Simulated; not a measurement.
# Ru2Si2Gd2, HSE06: a self-consistent calculation at fixed positions

Program: an electronic-structure code (development build), plane waves with its own PAW datasets. The cell matches entry 1536480 of the Crystallography Open Database, at 1.017 times its volume per atom.

## Input

Lengths are in Å, energies in eV and positions fractional. Keys for the starting density, mixing and convergence are left out.

```yaml
crystal:
  lattice:
    - [4.197008, 0.0, 0.0]
    - [0.0, 4.197008, 0.0]
    - [0.0, 0.0, 6.62389]
  atoms:
    - { symbol: Ru, position: [0.75, 0.25, 0.0] }
    - { symbol: Ru, position: [0.25, 0.75, 0.0] }
    - { symbol: Si, position: [0.25, 0.25, 0.175] }
    - { symbol: Si, position: [0.75, 0.75, 0.825] }
    - { symbol: Gd, position: [0.25, 0.25, 0.679] }
    - { symbol: Gd, position: [0.75, 0.75, 0.321] }
kpoints:
  mp_grid: { grid: [3, 3, 2], shift: [0, 0, 0] }
magnetization:
  spin_polarized: false
scf:
  occupations: { method: fermi_dirac }
hamiltonian:
  pseudopotentials: { kind: paw }
  xc: hse06
basis:
  ecutwfc: 420
```

## Result

The hybrid ran on the mesh above. Its free energy and density were then corrected to a 4×4×3 mesh, by adding the change that a PBE run showed between the two meshes.

- Free energy: -31689.0025 eV per cell, -5281.5004 eV per atom (its zero depends on the PAW datasets)
- Valence electrons: 76
- Spin: not polarised

Electrons near each atom are the smooth valence density's integral over a sphere (radii in Å: Ru 1.40, Si 1.40, Gd 1.40). The spheres may overlap, only waves up to 11 Å⁻¹ are summed, and the values aren't ionic charges.

| Atom | Electrons |
|---|---|
| Ru 1 | 15.57 |
| Ru 2 | 15.57 |
| Si 3 | 3.86 |
| Si 4 | 3.86 |
| Gd 5 | 15.98 |
| Gd 6 | 15.98 |

Long-wave Fourier components of the smooth valence density, as its integral over the cell times exp(-iG·r), in electrons:

| h k l | d, Å | Re | Im |
|---|---|---|---|
| 0 0 1 | 6.624 | 18.1 | 0.00 |
| 0 1 1 | 3.545 | 18.8 | 0.00 |
| 0 1 -1 | 3.545 | -18.8 | 0.00 |
| 1 0 1 | 3.545 | 18.8 | 0.00 |
| 1 0 -1 | 3.545 | -18.8 | 0.00 |
| 0 0 2 | 3.312 | 4.83 | 0.00 |
| 1 1 0 | 2.968 | -4.01 | 0.00 |
| 1 -1 0 | 2.968 | 4.00 | 0.00 |
| 1 1 1 | 2.708 | 25.3 | 0.00 |
| 1 1 -1 | 2.708 | 25.3 | 0.00 |
| 1 -1 1 | 2.708 | -25.3 | 0.00 |
| 1 -1 -1 | 2.708 | -25.3 | 0.00 |
| 0 1 2 | 2.600 | -15.5 | 0.00 |
| 0 1 -2 | 2.600 | 15.5 | 0.00 |

This state isn't known to be the ground state.
